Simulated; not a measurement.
# Pt2Mn2, PBEsol: a self-consistent calculation at fixed positions

Program: an electronic-structure code (development build), plane waves with its own PAW datasets. The cell is a known structure type with other elements put in, at an estimated volume. It was generated, and needn't be a real material.

## Input

Lengths are in Å, energies in eV and positions fractional. Keys for the starting density, mixing and convergence are left out.

```yaml
crystal:
  lattice:
    - [2.783505, 0.0, 0.0]
    - [0.0, 5.56701, 0.0]
    - [0.0, 0.0, 3.81064]
  atoms:
    - { symbol: Pt, position: [0.5, 0.25, 0.5] }
    - { symbol: Mn, position: [0.0, 0.0, 0.0], spin: 2.66, spin_axis: [0.0, 0.0, 1.0] }
    - { symbol: Pt, position: [0.5, 0.75, 0.5] }
    - { symbol: Mn, position: [0.0, 0.5, 0.0], spin: 2.66, spin_axis: [1.0, 0.0, 0.0] }
kpoints:
  mp_grid: { grid: [6, 3, 5], shift: [0.5, 0.0, 0.5] }
magnetization:
  noncollinear: true
  spin_orbit: false
scf:
  occupations: { method: cold, width: 0.0311 }
hamiltonian:
  pseudopotentials: { kind: paw }
  xc: pbesol
basis:
  ecutwfc: 420
```

## Result

The moments were held by a constraint that the input above leaves out: spin_locking {"lock_directions": true}.

- Free energy: -32506.1688 eV per cell, -8126.5422 eV per atom (its zero depends on the PAW datasets)
- Energy extrapolated to zero smearing: -32506.1690 eV per cell
- Valence electrons: 66
- k-points at the start of the run: 18
- Spin: spinor wavefunctions
- Total spin moment of the cell: about (3.9, 0.0, 3.9) μB

Electrons near each atom are the smooth valence density's integral over a sphere (radii in Å: Pt 1.40, Mn 1.40). The spheres may overlap, only waves up to 11 Å⁻¹ are summed, and the values aren't ionic charges. The spin moments are the program's own, under a smooth weight round each atom that overlaps its neighbours', so an atom can show some of a neighbour's spin and they needn't add up to the total.

| Atom | Electrons | Spin moment (x, y, z), μB |
|---|---|---|
| Pt 1 | 17.09 | 0.11, 0.00, 0.11 |
| Mn 2 | 14.39 | 0.01, 0.00, 3.41 |
| Pt 3 | 17.09 | 0.11, 0.00, 0.11 |
| Mn 4 | 14.39 | 3.41, 0.00, 0.01 |

Long-wave Fourier components of the smooth valence density, as its integral over the cell times exp(-iG·r), in electrons:

| h k l | d, Å | Re | Im |
|---|---|---|---|
| 0 0 1 | 3.811 | -2.59 | 0.00 |
| 0 2 0 | 2.784 | -0.39 | 0.00 |
| 1 0 0 | 2.784 | -0.39 | 0.00 |
| 0 2 1 | 2.248 | 32.0 | 0.00 |
| 0 2 -1 | 2.248 | 32.0 | 0.00 |
| 1 0 1 | 2.248 | 32.0 | 0.00 |
| 1 0 -1 | 2.248 | 32.0 | 0.00 |
| 1 2 0 | 1.968 | 27.1 | 0.00 |
| 1 -2 0 | 1.968 | 27.1 | 0.00 |
| 0 0 2 | 1.905 | 25.7 | 0.00 |
| 1 2 1 | 1.749 | 3.19 | 0.00 |
| 1 2 -1 | 1.749 | 3.19 | 0.00 |
| 1 -2 1 | 1.749 | 3.19 | 0.00 |
| 1 -2 -1 | 1.749 | 3.19 | 0.00 |
